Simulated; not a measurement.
# Co2Na2F4, PBEsol +U: a self-consistent calculation at fixed positions

Program: an electronic-structure code (development build), plane waves with its own PAW datasets. The cell is a known structure type with other elements put in, at an estimated volume. It was generated, and needn't be a real material.

## Input

Lengths are in Å, energies in eV and positions fractional. Keys for the starting density, mixing and convergence are left out.

```yaml
crystal:
  lattice:
    - [1.541946, 0.890246, 5.616915]
    - [-1.541946, 2.670728, 0.0]
    - [1.541946, 4.45121, -5.616915]
  atoms:
    - { symbol: Co, position: [0.0, 0.5, 0.5] }
    - { symbol: Co, position: [0.5, 0.5, 0.0] }
    - { symbol: Na, position: [0.0, 0.0, 0.0] }
    - { symbol: Na, position: [0.5, 0.0, 0.5] }
    - { symbol: F, position: [0.47, 0.235, 0.765] }
    - { symbol: F, position: [0.97, 0.235, 0.265] }
    - { symbol: F, position: [0.03, 0.765, 0.735] }
    - { symbol: F, position: [0.53, 0.765, 0.235] }
kpoints:
  mp_grid: { grid: [4, 7, 4], shift: [0.0, 0.0, 0.5] }
magnetization:
  spin_polarized: true
scf:
  occupations: { method: fermi_dirac }
hamiltonian:
  pseudopotentials: { kind: paw }
  xc: pbesol
  hubbard:
    projectors: all-electron-ortho-atomic
    sites:
      - { species: Co, l: d, u_eff: 1.59 }
      - { species: F, l: p, u_eff: 0.0 }
    v: [{ species: [Co, F], l: [d, p], v: 0.92, r_cut: 2.544 }]
total_charge: -2
basis:
  ecutwfc: 420
```

## Result

- Free energy: -16317.5824 eV per cell, -2039.6978 eV per atom (its zero depends on the PAW datasets)
- Energy extrapolated to zero smearing: -16317.5597 eV per cell
- Valence electrons: 82
- k-points at the start of the run: 56
- Spin: collinear
- Total spin moment of the cell: about 3.8 μB

Electrons near each atom are the smooth valence density's integral over a sphere (radii in Å: Co 1.39, Na 1.40, F 0.96). The spheres may overlap, only waves up to 11 Å⁻¹ are summed, and the values aren't ionic charges. The spin moments are the program's own, from other spheres that don't overlap.

| Atom | Electrons | Spin moment, μB |
|---|---|---|
| Co 1 | 16.81 | 1.75 |
| Co 2 | 16.81 | 1.75 |
| Na 3 | 8.60 | -0.01 |
| Na 4 | 8.60 | -0.01 |
| F 5 | 6.77 | 0.06 |
| F 6 | 6.77 | 0.06 |
| F 7 | 6.77 | 0.06 |
| F 8 | 6.77 | 0.06 |

Long-wave Fourier components of the smooth valence density, as its integral over the cell times exp(-iG·r), in electrons:

| h k l | d, Å | Re | Im |
|---|---|---|---|
| 1 0 -1 | 5.617 | -22.1 | 0.00 |
| 2 0 -2 | 2.808 | 19.7 | 0.00 |
| 1 0 1 | 2.638 | -9.36 | 0.00 |
| 0 1 2 | 2.638 | -9.36 | 0.00 |
| 0 1 0 | 2.638 | -9.36 | 0.00 |
| 1 1 1 | 2.546 | 16.2 | 0.00 |
| 1 -1 -1 | 2.546 | 16.2 | 0.00 |
| 0 0 2 | 2.546 | 16.2 | 0.00 |
| 2 0 0 | 2.256 | 49.5 | 0.00 |
| 1 1 -1 | 2.256 | 49.5 | 0.00 |
| 1 -1 -3 | 2.256 | 49.5 | 0.00 |
| 2 -1 -2 | 2.093 | -1.80 | 0.00 |
| 2 1 0 | 2.093 | -1.80 | 0.00 |
| 1 0 -3 | 2.093 | -1.80 | 0.00 |

This state isn't known to be the ground state.
